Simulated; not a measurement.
# Al4C3, PBE: a self-consistent calculation at fixed positions

Program: an electronic-structure code (development build), plane waves with its own PAW datasets. The cell matches entry 2310414 of the Crystallography Open Database, at 1.000 times its volume per atom.

## Input

Lengths are in Å, energies in eV and positions fractional. Keys for the starting density, mixing and convergence are left out.

```yaml
crystal:
  lattice:
    - [0.0, -1.69781, 2.864826]
    - [0.650812, -1.568111, -2.864826]
    - [8.519898, 0.0, 0.0]
  atoms:
    - { symbol: Al, position: [0.295, 0.59, 0.115] }
    - { symbol: C, position: [0.219, 0.438, 0.343] }
    - { symbol: Al, position: [0.871, 0.742, 0.387] }
    - { symbol: Al, position: [0.704, 0.408, 0.888] }
    - { symbol: C, position: [0.783, 0.566, 0.651] }
    - { symbol: C, position: [0.0, 0.0, 0.0] }
    - { symbol: Al, position: [0.131, 0.262, 0.607] }
kpoints:
  mp_grid: { grid: [6, 6, 2], shift: [0.0, 0.0, 0.0] }
magnetization:
  spin_polarized: false
scf:
  occupations: { method: fermi_dirac }
  lower_state_search: "off"
hamiltonian:
  pseudopotentials: { kind: paw }
  xc: pbe
basis:
  ecutwfc: 420
```

## Result

- Free energy: -2903.3470 eV per cell, -414.7639 eV per atom (its zero depends on the PAW datasets)
- Energy extrapolated to zero smearing: -2903.3460 eV per cell
- Valence electrons: 24
- k-points at the start of the run: 26
- Spin: not polarised

Electrons near each atom are the smooth valence density's integral over a sphere (radii in Å: Al 1.40, C 1.06). The spheres may overlap, only waves up to 11 Å⁻¹ are summed, and the values aren't ionic charges.

| Atom | Electrons |
|---|---|
| Al 1 | 2.79 |
| C 2 | 4.16 |
| Al 3 | 3.08 |
| Al 4 | 2.69 |
| C 5 | 4.11 |
| C 6 | 3.92 |
| Al 7 | 3.08 |

Long-wave Fourier components of the smooth valence density, as its integral over the cell times exp(-iG·r), in electrons:

| h k l | d, Å | Re | Im |
|---|---|---|---|
| 0 0 1 | 8.300 | -0.70 | -0.18 |
| 0 0 2 | 4.150 | 1.55 | -0.09 |
| 1 0 0 | 2.865 | 3.72 | -0.02 |
| 1 -1 0 | 2.865 | 3.72 | 0.02 |
| 0 1 1 | 2.865 | 3.72 | 0.02 |
| 0 1 0 | 2.810 | -2.74 | 0.05 |
| 1 0 1 | 2.810 | -2.74 | -0.05 |
| 1 -1 -1 | 2.810 | -2.74 | 0.05 |
| 0 0 3 | 2.767 | 6.94 | 0.31 |
| 1 0 -1 | 2.617 | 4.87 | -0.05 |
| 0 1 2 | 2.617 | 4.87 | 0.05 |
| 1 -1 1 | 2.617 | 4.87 | 0.05 |
| 0 1 -1 | 2.496 | 4.86 | -0.12 |
| 1 0 2 | 2.496 | 4.86 | 0.12 |

This state isn't known to be the ground state.
